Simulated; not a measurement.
# Ni2SnV, a composed functional: a self-consistent calculation at fixed positions

Program: an electronic-structure code (development build), plane waves with its own PAW datasets. The cell matches entry 1522212 of the Crystallography Open Database, at 1.049 times its volume per atom.

## Input

Lengths are in Å, energies in eV and positions fractional. Keys for the starting density, mixing and convergence are left out.

```yaml
crystal:
  lattice:
    - [0.0, 3.065867, 3.065867]
    - [3.065867, 0.0, 3.065867]
    - [3.065867, 3.065867, 0.0]
  atoms:
    - { symbol: Ni, position: [0.25, 0.25, 0.25], spin: 2.0 }
    - { symbol: Ni, position: [0.75, 0.75, 0.75], spin: 2.0 }
    - { symbol: Sn, position: [0.0, 0.0, 0.0], spin: 0.0 }
    - { symbol: V, position: [0.5, 0.5, 0.5], spin: 2.0 }
kpoints:
  mp_grid: { grid: [5, 5, 5], shift: [0, 0, 0] }
magnetization:
  spin_polarized: true
scf:
  occupations: { method: gaussian, width: 0.0331 }
hamiltonian:
  pseudopotentials: { kind: paw }
  xc:
    exchange: pbe
    correlation: pbe
    exx: { coeff: 0.4, omega: 0.214 }
basis:
  ecutwfc: 420
```

## Result

- Free energy: -20616.6364 eV per cell, -5154.1591 eV per atom (its zero depends on the PAW datasets)
- Energy extrapolated to zero smearing: -20616.6364 eV per cell
- Valence electrons: 63
- k-points at the start of the run: 10
- Spin: collinear
- Total spin moment of the cell: about 4.4 μB

Electrons near each atom are the smooth valence density's integral over a sphere (radii in Å: Ni 1.38, Sn 1.40, V 1.40). The spheres may overlap, only waves up to 11 Å⁻¹ are summed, and the values aren't ionic charges. The spin moments are the program's own, from other spheres that don't overlap.

| Atom | Electrons | Spin moment, μB |
|---|---|---|
| Ni 1 | 17.67 | 0.99 |
| Ni 2 | 17.66 | 1.03 |
| Sn 3 | 12.62 | -0.01 |
| V 4 | 12.13 | 2.28 |

Long-wave Fourier components of the smooth valence density, as its integral over the cell times exp(-iG·r), in electrons:

| h k l | d, Å | Re | Im |
|---|---|---|---|
| 0 0 1 | 3.540 | 0.02 | -0.01 |
| 0 1 0 | 3.540 | 0.02 | -0.01 |
| 1 0 0 | 3.540 | 0.02 | -0.01 |
| 1 1 1 | 3.540 | 0.02 | 0.01 |
| 0 1 1 | 3.066 | -10.8 | 0.00 |
| 1 0 1 | 3.066 | -10.8 | 0.00 |
| 1 1 0 | 3.066 | -10.8 | 0.00 |
| 0 1 -1 | 2.168 | 34.4 | 0.00 |
| 1 0 -1 | 2.168 | 34.4 | 0.00 |
| 1 1 2 | 2.168 | 34.4 | 0.00 |
| 1 2 1 | 2.168 | 34.4 | 0.00 |
| 1 -1 0 | 2.168 | 34.4 | 0.00 |
| 2 1 1 | 2.168 | 34.4 | 0.00 |
| 0 1 2 | 1.849 | -0.57 | -0.10 |

This state isn't known to be the ground state.
